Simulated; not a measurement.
# Hg3P2S8K2, r2SCAN: a self-consistent calculation at fixed positions

Program: an electronic-structure code (development build), plane waves with its own PAW datasets. The cell is a known structure type with other elements put in, at an estimated volume. It was generated, and needn't be a real material.

## Input

Lengths are in Å, energies in eV and positions fractional. Keys for the starting density, mixing and convergence are left out.

```yaml
crystal:
  lattice:
    - [4.74202, 4.132142, 0.0]
    - [4.74202, -4.132142, 0.0]
    - [0.772231, 0.0, -9.520978]
  atoms:
    - { symbol: Hg, position: [0.63938, 0.36062, 0.5] }
    - { symbol: Hg, position: [0.15704, 0.84296, 0.5] }
    - { symbol: Hg, position: [0.47977, 0.52023, 0.0] }
    - { symbol: P, position: [0.10308, 0.42846, 0.27003] }
    - { symbol: P, position: [0.57154, 0.89692, 0.72997] }
    - { symbol: S, position: [0.226, 0.2706, 0.4598] }
    - { symbol: S, position: [0.7294, 0.774, 0.5402] }
    - { symbol: S, position: [0.248, 0.2766, 0.0777] }
    - { symbol: S, position: [0.7234, 0.752, 0.9223] }
    - { symbol: S, position: [0.7606, 0.3964, 0.2591] }
    - { symbol: S, position: [0.6036, 0.2394, 0.7409] }
    - { symbol: S, position: [0.1622, 0.7646, 0.2555] }
    - { symbol: S, position: [0.2354, 0.8378, 0.7445] }
    - { symbol: K, position: [0.6326, 0.936, 0.2286] }
    - { symbol: K, position: [0.064, 0.3674, 0.7714] }
kpoints:
  mp_grid: { grid: [3, 3, 2], shift: [0.0, 0.0, 0.5] }
magnetization:
  spin_polarized: false
scf:
  occupations: { method: cold, width: 0.2224 }
  lower_state_search: "off"
hamiltonian:
  pseudopotentials: { kind: paw }
  xc: r2scan
basis:
  ecutwfc: 500
```

## Result

- Free energy: -53339.1115 eV per cell, -3555.9408 eV per atom (its zero depends on the PAW datasets)
- Energy extrapolated to zero smearing: -53339.0909 eV per cell
- Valence electrons: 136
- k-points at the start of the run: 6
- Spin: not polarised

Electrons near each atom are the smooth valence density's integral over a sphere (radii in Å: Hg 1.40, P 1.39, S 1.32, K 1.40). The spheres may overlap, only waves up to 11 Å⁻¹ are summed, and the values aren't ionic charges.

| Atom | Electrons |
|---|---|
| Hg 1 | 18.66 |
| Hg 2 | 18.62 |
| Hg 3 | 18.72 |
| P 4 | 4.88 |
| P 5 | 4.88 |
| S 6 | 5.37 |
| S 7 | 5.37 |
| S 8 | 5.41 |
| S 9 | 5.41 |
| S 10 | 5.40 |
| S 11 | 5.40 |
| S 12 | 5.37 |
| S 13 | 5.37 |
| K 14 | 7.84 |
| K 15 | 7.84 |

Long-wave Fourier components of the smooth valence density, as its integral over the cell times exp(-iG·r), in electrons:

| h k l | d, Å | Re | Im |
|---|---|---|---|
| 0 0 1 | 9.521 | -19.8 | 0.00 |
| 0 1 0 | 6.222 | -18.8 | 2.70 |
| 1 0 0 | 6.222 | -18.8 | -2.70 |
| 0 1 1 | 5.340 | -15.2 | 2.03 |
| 1 0 1 | 5.340 | -15.2 | -2.03 |
| 0 1 -1 | 5.086 | -15.8 | -0.19 |
| 1 0 -1 | 5.086 | -15.8 | 0.19 |
| 0 0 2 | 4.761 | 24.8 | 0.00 |
| 1 1 0 | 4.726 | 25.5 | 0.00 |
| 1 1 1 | 4.377 | -12.4 | 0.00 |
| 1 -1 0 | 4.132 | 3.22 | -15.4 |
| 1 1 -1 | 4.104 | -19.6 | 0.00 |
| 0 1 2 | 3.882 | -17.3 | -0.45 |
| 1 0 2 | 3.882 | -17.3 | 0.45 |

This state isn't known to be the ground state.
